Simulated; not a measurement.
# Ag5Ba2LaS6, a composed functional: a self-consistent calculation at fixed positions

Program: an electronic-structure code (development build), plane waves with its own PAW datasets. The cell is a known structure type with other elements put in, at an estimated volume, with no exact symmetry. It was generated, and needn't be a real material.

## Input

Lengths are in Å, energies in eV and positions fractional. Keys for the starting density, mixing and convergence are left out.

```yaml
crystal:
  lattice:
    - [0.03522884, 4.13526761, -0.01071131]
    - [7.01209119, -2.00970056, -0.06353326]
    - [1.06107745, 0.03613194, -11.18766325]
  atoms:
    - { symbol: Ag, position: [0.014337, 0.058103, 0.753957] }
    - { symbol: Ag, position: [0.970285, 0.952714, 0.247084] }
    - { symbol: Ag, position: [0.983417, 0.012742, 0.994838] }
    - { symbol: Ba, position: [0.241238, 0.520863, 0.303417] }
    - { symbol: Ba, position: [0.787832, 0.459473, 0.705047] }
    - { symbol: La, position: [0.500385, 0.004911, 0.488376] }
    - { symbol: S, position: [0.170908, 0.346944, 0.897946] }
    - { symbol: S, position: [0.839664, 0.674879, 0.093601] }
    - { symbol: S, position: [0.114898, 0.272689, 0.544617] }
    - { symbol: S, position: [0.870997, 0.732621, 0.44019] }
    - { symbol: Ag, position: [0.364402, 0.686018, 0.980064] }
    - { symbol: Ag, position: [0.700375, 0.288967, 0.052939] }
    - { symbol: S, position: [0.41834, 0.815496, 0.743436] }
    - { symbol: S, position: [0.597484, 0.168345, 0.262864] }
kpoints:
  mp_grid: { grid: [5, 3, 2], shift: [0.5, 0.5, 0.0] }
magnetization:
  spin_polarized: false
scf:
  occupations: { method: fermi_dirac }
  lower_state_search: "off"
hamiltonian:
  pseudopotentials: { kind: paw }
  xc:
    exchange: { pbe: { weight: 1.0, kappa: 0.823, mu: 0.1601 } }
    correlation: lyp
basis:
  ecutwfc: 420
```

## Result

- Free energy: -61018.8475 eV per cell, -4358.4891 eV per atom (its zero depends on the PAW datasets)
- Energy extrapolated to zero smearing: -61018.8471 eV per cell
- Valence electrons: 162
- k-points at the start of the run: 16
- Spin: not polarised

Electrons near each atom are the smooth valence density's integral over a sphere (radii in Å: Ag 1.40, Ba 1.40, La 1.40, S 1.32). The spheres may overlap, only waves up to 11 Å⁻¹ are summed, and the values aren't ionic charges.

| Atom | Electrons |
|---|---|
| Ag 1 | 18.04 |
| Ag 2 | 18.11 |
| Ag 3 | 18.11 |
| Ba 4 | 7.39 |
| Ba 5 | 7.41 |
| La 6 | 8.23 |
| S 7 | 5.39 |
| S 8 | 5.44 |
| S 9 | 5.42 |
| S 10 | 5.43 |
| Ag 11 | 18.14 |
| Ag 12 | 18.08 |
| S 13 | 5.27 |
| S 14 | 5.46 |

Long-wave Fourier components of the smooth valence density, as the integral over the cell of the density times exp(-iG·r), in electrons:

| h k l | d, Å | Re | Im |
|---|---|---|---|
| 0 0 1 | 11.177 | 37.0 | -3.90 |
| 0 1 0 | 6.991 | 30.7 | -3.93 |
| 0 1 1 | 6.226 | 5.67 | -1.06 |
| 0 1 -1 | 5.668 | -5.21 | 0.38 |
| 0 0 2 | 5.588 | 10.2 | -1.82 |
| 0 1 2 | 4.605 | -24.0 | 4.03 |
| 0 1 -2 | 4.159 | -2.45 | -0.17 |
| 1 0 0 | 3.983 | 28.4 | 6.26 |
| 1 -1 0 | 3.948 | 17.0 | 12.1 |
| 1 0 1 | 3.793 | 14.7 | 5.53 |
| 1 -1 -1 | 3.752 | 12.9 | 5.62 |
| 0 0 3 | 3.725 | 31.3 | -8.10 |
| 1 0 -1 | 3.712 | -5.13 | 1.98 |
| 1 -1 1 | 3.694 | -8.07 | 10.1 |

This state isn't known to be the ground state.
